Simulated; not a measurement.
# Y2Zn6, PBE: a self-consistent calculation at fixed positions

Program: an electronic-structure code (development build), plane waves with its own PAW datasets. The cell is a known structure type with other elements put in, then strained and with its atoms displaced. It was generated, and needn't be a real material.

## Input

Lengths are in Å, energies in eV and positions fractional. Keys for the starting density, mixing and convergence are left out.

```yaml
crystal:
  lattice:
    - [2.846898, 4.850925, -0.024371]
    - [-2.964504, 4.918824, -0.000731]
    - [-0.0176, -0.01079, 4.443394]
  atoms:
    - { symbol: "Y", position: [0.340659, 0.291291, 0.260245] }
    - { symbol: "Y", position: [0.664663, 0.652533, 0.761528] }
    - { symbol: Zn, position: [0.844354, 0.811683, 0.265902] }
    - { symbol: Zn, position: [0.158837, 0.655969, 0.751531] }
    - { symbol: Zn, position: [0.322095, 0.85716, 0.246971] }
    - { symbol: Zn, position: [0.189437, 0.151875, 0.753309] }
    - { symbol: Zn, position: [0.851434, 0.342468, 0.219573] }
    - { symbol: Zn, position: [0.675451, 0.170024, 0.753781] }
kpoints:
  mp_grid: { grid: [4, 4, 4], shift: [0.0, 0.0, 0.5] }
magnetization:
  spin_polarized: false
scf:
  occupations: { method: fermi_dirac }
  lower_state_search: "off"
hamiltonian:
  pseudopotentials: { kind: paw }
  xc: pbe
basis:
  ecutwfc: 420
```

## Result

- Free energy: -27611.6528 eV per cell, -3451.4566 eV per atom (its zero depends on the PAW datasets)
- Energy extrapolated to zero smearing: -27611.5789 eV per cell
- Valence electrons: 94
- k-points at the start of the run: 32
- Spin: not polarised

Electrons near each atom are the smooth valence density's integral over a sphere (radii in Å: Y 1.40, Zn 1.40). The spheres may overlap, only waves up to 11 Å⁻¹ are summed, and the values aren't ionic charges.

| Atom | Electrons |
|---|---|
| Y 1 | 9.30 |
| Y 2 | 9.24 |
| Zn 3 | 11.45 |
| Zn 4 | 11.41 |
| Zn 5 | 11.50 |
| Zn 6 | 11.55 |
| Zn 7 | 11.58 |
| Zn 8 | 11.43 |

Long-wave Fourier components of the smooth valence density, as its integral over the cell times exp(-iG·r), in electrons:

| h k l | d, Å | Re | Im |
|---|---|---|---|
| 0 1 0 | 5.046 | 3.09 | -1.13 |
| 1 0 0 | 4.942 | 3.64 | -1.34 |
| 1 1 0 | 4.884 | -2.25 | -2.53 |
| 0 0 1 | 4.443 | 1.71 | 0.21 |
| 0 1 1 | 3.342 | 3.78 | -3.19 |
| 0 1 -1 | 3.328 | -6.14 | -0.14 |
| 1 0 -1 | 3.320 | -3.67 | 3.09 |
| 1 1 -1 | 3.295 | 8.52 | -6.43 |
| 1 0 1 | 3.289 | 4.59 | -0.86 |
| 1 1 1 | 3.278 | -5.95 | 0.32 |
| 1 -1 0 | 2.905 | -6.92 | -6.49 |
| 1 2 0 | 2.869 | -6.94 | -1.08 |
| 2 1 0 | 2.812 | -6.93 | 3.18 |
| 0 2 0 | 2.523 | -24.5 | -2.73 |

This state isn't known to be the ground state.
